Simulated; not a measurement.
# SiNi2, PBE: a self-consistent calculation at fixed positions

Program: an electronic-structure code (development build), plane waves with its own PAW datasets. The cell is a known structure type with other elements put in, then strained and with its atoms displaced. It was generated, and needn't be a real material.

## Input

Lengths are in Å, energies in eV and positions fractional. Keys for the starting density, mixing and convergence are left out.

```yaml
crystal:
  lattice:
    - [0.029944, 2.889474, 2.866905]
    - [2.949887, -0.034505, 2.931354]
    - [2.912233, 2.916269, 0.003149]
  atoms:
    - { symbol: Si, position: [0.966984, 0.957547, 0.041864] }
    - { symbol: Ni, position: [0.239921, 0.223409, 0.259478] }
    - { symbol: Ni, position: [0.738437, 0.741345, 0.777317] }
kpoints:
  mp_grid: { grid: [5, 5, 5], shift: [0.5, 0.5, 0.5] }
magnetization:
  spin_polarized: false
scf:
  occupations: { method: fermi_dirac }
  lower_state_search: "off"
hamiltonian:
  pseudopotentials: { kind: paw }
  xc: pbe
basis:
  ecutwfc: 420
```

## Result

- Free energy: -12315.2942 eV per cell, -4105.0981 eV per atom (its zero depends on the PAW datasets)
- Energy extrapolated to zero smearing: -12315.2512 eV per cell
- Valence electrons: 40
- k-points at the start of the run: 63
- Spin: not polarised

Electrons near each atom are the smooth valence density's integral over a sphere (radii in Å: Si 1.40, Ni 1.38). The spheres may overlap, only waves up to 11 Å⁻¹ are summed, and the values aren't ionic charges.

| Atom | Electrons |
|---|---|
| Si 1 | 3.39 |
| Ni 2 | 17.39 |
| Ni 3 | 17.40 |

Long-wave Fourier components of the smooth valence density, as its integral over the cell times exp(-iG·r), in electrons:

| h k l | d, Å | Re | Im |
|---|---|---|---|
| 0 1 0 | 3.414 | 2.98 | 0.56 |
| 1 1 1 | 3.361 | -1.77 | 0.10 |
| 0 0 1 | 3.356 | 2.89 | -0.54 |
| 1 0 0 | 3.315 | 1.12 | 0.27 |
| 1 0 1 | 2.920 | -25.7 | 1.22 |
| 0 1 1 | 2.916 | -25.6 | 0.14 |
| 1 1 0 | 2.897 | -25.4 | -4.26 |
| 1 2 1 | 2.079 | 21.0 | 3.72 |
| 0 1 -1 | 2.078 | 21.1 | 4.89 |
| 1 -1 0 | 2.065 | 21.5 | -0.92 |
| 1 1 2 | 2.061 | 21.2 | -1.11 |
| 2 1 1 | 2.035 | 21.0 | 2.77 |
| 1 0 -1 | 2.031 | 20.9 | 3.89 |
| 1 -1 1 | 1.774 | -0.27 | 0.07 |

This state isn't known to be the ground state.
